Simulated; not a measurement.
# C4, r2SCAN: a self-consistent calculation at fixed positions

Program: an electronic-structure code (development build), plane waves with its own PAW datasets. The cell is a slab in vacuum. It was generated, and needn't be a real material.

## Input

Lengths are in Å, energies in eV and positions fractional. Keys for the starting density, mixing and convergence are left out.

```yaml
crystal:
  lattice:
    - [4.081166, 0.0, 0.0]
    - [0.031112, -2.482731, 0.0]
    - [0.0, 0.0, 18.69409034]
  atoms:
    - { symbol: C, position: [0.059764, 0.702556, 0.54531085] }
    - { symbol: C, position: [0.594426, 0.728865, 0.45468915] }
    - { symbol: C, position: [0.377625, 0.663236, 0.54050183] }
    - { symbol: C, position: [0.935543, 0.774986, 0.46907895] }
kpoints:
  mp_grid: { grid: [5, 7, 1], shift: [0.5, 0.0, 0.0] }
magnetization:
  spin_polarized: false
scf:
  occupations: { method: fermi_dirac, width: 0.0318 }
  lower_state_search: "off"
hamiltonian:
  pseudopotentials: { kind: paw }
  xc: r2scan
efield:
  axis: 3
  dipole_correction: true
basis:
  ecutwfc: 500
```

## Result

- Free energy: -994.2037 eV per cell, -248.5509 eV per atom (its zero depends on the PAW datasets)
- Energy extrapolated to zero smearing: -994.2021 eV per cell
- Valence electrons: 16
- k-points at the start of the run: 18
- Spin: not polarised

Electrons near each atom are the smooth valence density's integral over a sphere (radii in Å: C 1.06). The spheres may overlap, only waves up to 11 Å⁻¹ are summed, and the values aren't ionic charges.

| Atom | Electrons |
|---|---|
| C 1 | 4.28 |
| C 2 | 3.67 |
| C 3 | 3.94 |
| C 4 | 3.99 |

Long-wave Fourier components of the smooth valence density, as its integral over the cell times exp(-iG·r), in electrons:

| h k l | d, Å | Re | Im |
|---|---|---|---|
| 0 0 1 | 18.694 | -15.2 | 0.23 |
| 0 0 2 | 9.347 | 13.0 | -0.40 |
| 0 0 3 | 6.231 | -9.84 | 0.50 |
| 0 0 4 | 4.673 | 6.33 | -0.50 |
| 1 0 0 | 4.081 | 0.88 | -0.34 |
| 1 0 1 | 3.987 | 0.49 | 0.73 |
| 1 0 -1 | 3.987 | -2.24 | -0.10 |
| 1 0 2 | 3.740 | -1.68 | -0.97 |
| 1 0 -2 | 3.740 | 3.39 | 0.49 |
| 0 0 5 | 3.739 | -3.01 | 0.42 |
| 1 0 3 | 3.414 | 2.55 | 1.00 |
| 1 0 -3 | 3.414 | -4.17 | -0.74 |
| 0 0 6 | 3.116 | 0.28 | -0.30 |
| 1 0 4 | 3.074 | -3.02 | -0.83 |

This state isn't known to be the ground state.
